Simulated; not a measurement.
# Ce4Cu4, r2SCAN: a self-consistent calculation at fixed positions

Program: an electronic-structure code (development build), plane waves with its own PAW datasets. The cell matches entry 2310300 of the Crystallography Open Database, at 0.995 times its volume per atom.

## Input

Lengths are in Å, energies in eV and positions fractional. Keys for the starting density, mixing and convergence are left out.

```yaml
crystal:
  lattice:
    - [7.286902, 0.0, 0.0]
    - [0.0, 4.292285, 0.0]
    - [0.0, 0.0, 6.348589]
  atoms:
    - { symbol: Ce, position: [0.167, 0.25, 0.1469] }
    - { symbol: Ce, position: [0.333, 0.75, 0.6469] }
    - { symbol: Ce, position: [0.667, 0.25, 0.3531] }
    - { symbol: Ce, position: [0.833, 0.75, 0.8531] }
    - { symbol: Cu, position: [0.0413, 0.25, 0.6034] }
    - { symbol: Cu, position: [0.4587, 0.75, 0.1034] }
    - { symbol: Cu, position: [0.5413, 0.25, 0.8966] }
    - { symbol: Cu, position: [0.9587, 0.75, 0.3966] }
kpoints:
  mp_grid: { grid: [3, 4, 3], shift: [0.5, 0.0, 0.0] }
magnetization:
  spin_polarized: false
scf:
  occupations: { method: gaussian, width: 0.2365 }
  lower_state_search: standard
hamiltonian:
  pseudopotentials: { kind: paw }
  xc: r2scan
basis:
  ecutwfc: 500
```

## Result

- Free energy: -52883.3704 eV per cell, -6610.4213 eV per atom (its zero depends on the PAW datasets)
- Energy extrapolated to zero smearing: -52883.0359 eV per cell
- Valence electrons: 124
- k-points at the start of the run: 12
- Spin: not polarised

Electrons near each atom are the smooth valence density's integral over a sphere (radii in Å: Ce 1.40, Cu 1.40). The spheres may overlap, only waves up to 11 Å⁻¹ are summed, and the values aren't ionic charges.

| Atom | Electrons |
|---|---|
| Ce 1 | 9.27 |
| Ce 2 | 9.27 |
| Ce 3 | 9.27 |
| Ce 4 | 9.27 |
| Cu 5 | 18.57 |
| Cu 6 | 18.57 |
| Cu 7 | 18.57 |
| Cu 8 | 18.57 |

Long-wave Fourier components of the smooth valence density, as its integral over the cell times exp(-iG·r), in electrons:

| h k l | d, Å | Re | Im |
|---|---|---|---|
| 1 0 1 | 4.787 | -42.8 | 0.00 |
| 1 0 -1 | 4.787 | -42.8 | 0.00 |
| 2 0 0 | 3.643 | 42.7 | 0.00 |
| 0 1 1 | 3.556 | 19.4 | 0.00 |
| 0 1 -1 | 3.556 | -19.4 | 0.00 |
| 1 1 1 | 3.196 | 1.88 | 0.00 |
| 1 1 -1 | 3.196 | 1.88 | 0.00 |
| 1 -1 1 | 3.196 | -1.88 | 0.00 |
| 1 -1 -1 | 3.196 | -1.88 | 0.00 |
| 0 0 2 | 3.174 | 10.6 | 0.00 |
| 2 0 1 | 3.160 | 4.46 | 0.00 |
| 2 0 -1 | 3.160 | -4.46 | 0.00 |
| 1 0 2 | 2.910 | -28.5 | 0.00 |
| 1 0 -2 | 2.910 | 28.5 | 0.00 |

This state isn't known to be the ground state.
